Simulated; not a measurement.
# Ge2H2Br2, PBEsol: a self-consistent calculation at fixed positions

Program: an electronic-structure code (development build), plane waves with its own PAW datasets. The cell is a known structure type with other elements put in, at an estimated volume. It was generated, and needn't be a real material.

## Input

Lengths are in Å, energies in eV and positions fractional. Keys for the starting density, mixing and convergence are left out.

```yaml
crystal:
  lattice:
    - [4.106608, 0.0, 0.0]
    - [0.0, 4.106608, 0.0]
    - [0.0, 0.0, 6.683586]
  atoms:
    - { symbol: Ge, position: [0.0, 0.5, 0.175], spin: 0.1667 }
    - { symbol: Ge, position: [0.5, 0.0, 0.825], spin: 0.1667 }
    - { symbol: H, position: [0.0, 0.0, 0.0], spin: 0.1667 }
    - { symbol: H, position: [0.5, 0.5, 0.0], spin: 0.1667 }
    - { symbol: Br, position: [0.0, 0.5, 0.67], spin: 0.1667 }
    - { symbol: Br, position: [0.5, 0.0, 0.33], spin: 0.1667 }
kpoints:
  mp_grid: { grid: [5, 5, 3], shift: [0.0, 0.0, 0.5] }
magnetization:
  spin_polarized: true
scf:
  occupations: { method: fermi_dirac, width: 0.0794 }
hamiltonian:
  pseudopotentials: { kind: paw }
  xc: pbesol
basis:
  ecutwfc: 420
total_charge: 1.0
```

## Result

- Free energy: -14014.9025 eV per cell, -2335.8171 eV per atom (its zero depends on the PAW datasets)
- Energy extrapolated to zero smearing: -14014.8662 eV per cell
- Valence electrons: 43
- k-points at the start of the run: 12
- Spin: collinear, with every site's spin moment under 0.01 μB

Electrons near each atom are the smooth valence density's integral over a sphere (radii in Å: Ge 1.40, H 0.66, Br 1.40). The spheres may overlap, only waves up to 11 Å⁻¹ are summed, and the values aren't ionic charges.

| Atom | Electrons |
|---|---|
| Ge 1 | 12.15 |
| Ge 2 | 12.15 |
| H 3 | 0.52 |
| H 4 | 0.52 |
| Br 5 | 5.87 |
| Br 6 | 5.87 |

Long-wave Fourier components of the smooth valence density, as its integral over the cell times exp(-iG·r), in electrons:

| h k l | d, Å | Re | Im |
|---|---|---|---|
| 0 0 1 | 6.684 | 7.60 | 0.00 |
| 0 1 1 | 3.499 | 0.00 | 11.9 |
| 0 1 -1 | 3.499 | 0.00 | -11.9 |
| 1 0 1 | 3.499 | 0.00 | -11.9 |
| 1 0 -1 | 3.499 | 0.00 | 11.9 |
| 0 0 2 | 3.342 | -14.0 | 0.00 |
| 1 1 0 | 2.904 | -22.6 | 0.00 |
| 1 -1 0 | 2.904 | -22.6 | 0.00 |
| 1 1 1 | 2.663 | -4.90 | 0.00 |
| 1 1 -1 | 2.663 | -4.90 | 0.00 |
| 1 -1 1 | 2.663 | -4.90 | 0.00 |
| 1 -1 -1 | 2.663 | -4.90 | 0.00 |
| 0 1 2 | 2.592 | 0.00 | 17.5 |
| 0 1 -2 | 2.592 | 0.00 | -17.5 |

This state isn't known to be the ground state.
